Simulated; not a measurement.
# InLu3N, a composed functional: a self-consistent calculation at fixed positions

Program: an electronic-structure code (development build), plane waves with its own PAW datasets. The cell matches entry 1533904 of the Crystallography Open Database, at 1.001 times its volume per atom.

## Input

Lengths are in Å, energies in eV and positions fractional. Keys for the starting density, mixing and convergence are left out.

```yaml
crystal:
  lattice:
    - [4.673187, 0.0, 0.0]
    - [0.0, 4.673187, 0.0]
    - [0.0, 0.0, 4.673187]
  atoms:
    - { symbol: In, position: [0.0, 0.0, 0.0] }
    - { symbol: Lu, position: [0.5, 0.5, 0.0] }
    - { symbol: Lu, position: [0.0, 0.5, 0.5] }
    - { symbol: Lu, position: [0.5, 0.0, 0.5] }
    - { symbol: "N", position: [0.5, 0.5, 0.5] }
kpoints:
  mp_grid: { grid: [2, 2, 2], shift: [0, 0, 0] }
magnetization:
  spin_polarized: false
scf:
  occupations: { method: gaussian, width: 0.2064 }
hamiltonian:
  pseudopotentials: { kind: paw }
  xc:
    exchange: pbe
    correlation: pbe
    exx: { coeff: 0.262, omega: 0.297 }
basis:
  ecutwfc: 420
```

## Result

The hybrid ran on the mesh above. Its free energy and density were then corrected to a 4×4×4 mesh, by adding the change that a PBE run showed between the two meshes.

- Free energy: -50187.3354 eV per cell, -10037.4671 eV per atom (its zero depends on the PAW datasets)
- Valence electrons: 93
- k-points at the start of the run: 4
- Spin: not polarised

Electrons near each atom are the smooth valence density's integral over a sphere (radii in Å: In 1.40, Lu 1.40, N 1.02). The spheres may overlap, only waves up to 11 Å⁻¹ are summed, and the values aren't ionic charges.

| Atom | Electrons |
|---|---|
| In 1 | 11.57 |
| Lu 2 | 22.97 |
| Lu 3 | 22.97 |
| Lu 4 | 22.97 |
| N 5 | 4.95 |

Long-wave Fourier components of the smooth valence density, as its integral over the cell times exp(-iG·r), in electrons:

| h k l | d, Å | Re | Im |
|---|---|---|---|
| 0 0 1 | 4.673 | -15.0 | 0.00 |
| 0 1 0 | 4.673 | -15.0 | 0.00 |
| 1 0 0 | 4.673 | -15.0 | 0.00 |
| 0 1 1 | 3.304 | -6.12 | 0.00 |
| 0 1 -1 | 3.304 | -6.12 | 0.00 |
| 1 0 1 | 3.304 | -6.12 | 0.00 |
| 1 0 -1 | 3.304 | -6.12 | 0.00 |
| 1 1 0 | 3.304 | -6.12 | 0.00 |
| 1 -1 0 | 3.304 | -6.12 | 0.00 |
| 1 1 1 | 2.698 | 51.9 | 0.00 |
| 1 1 -1 | 2.698 | 51.9 | 0.00 |
| 1 -1 1 | 2.698 | 51.9 | 0.00 |
| 1 -1 -1 | 2.698 | 51.9 | 0.00 |
| 0 0 2 | 2.337 | 51.9 | 0.00 |

This state isn't known to be the ground state.
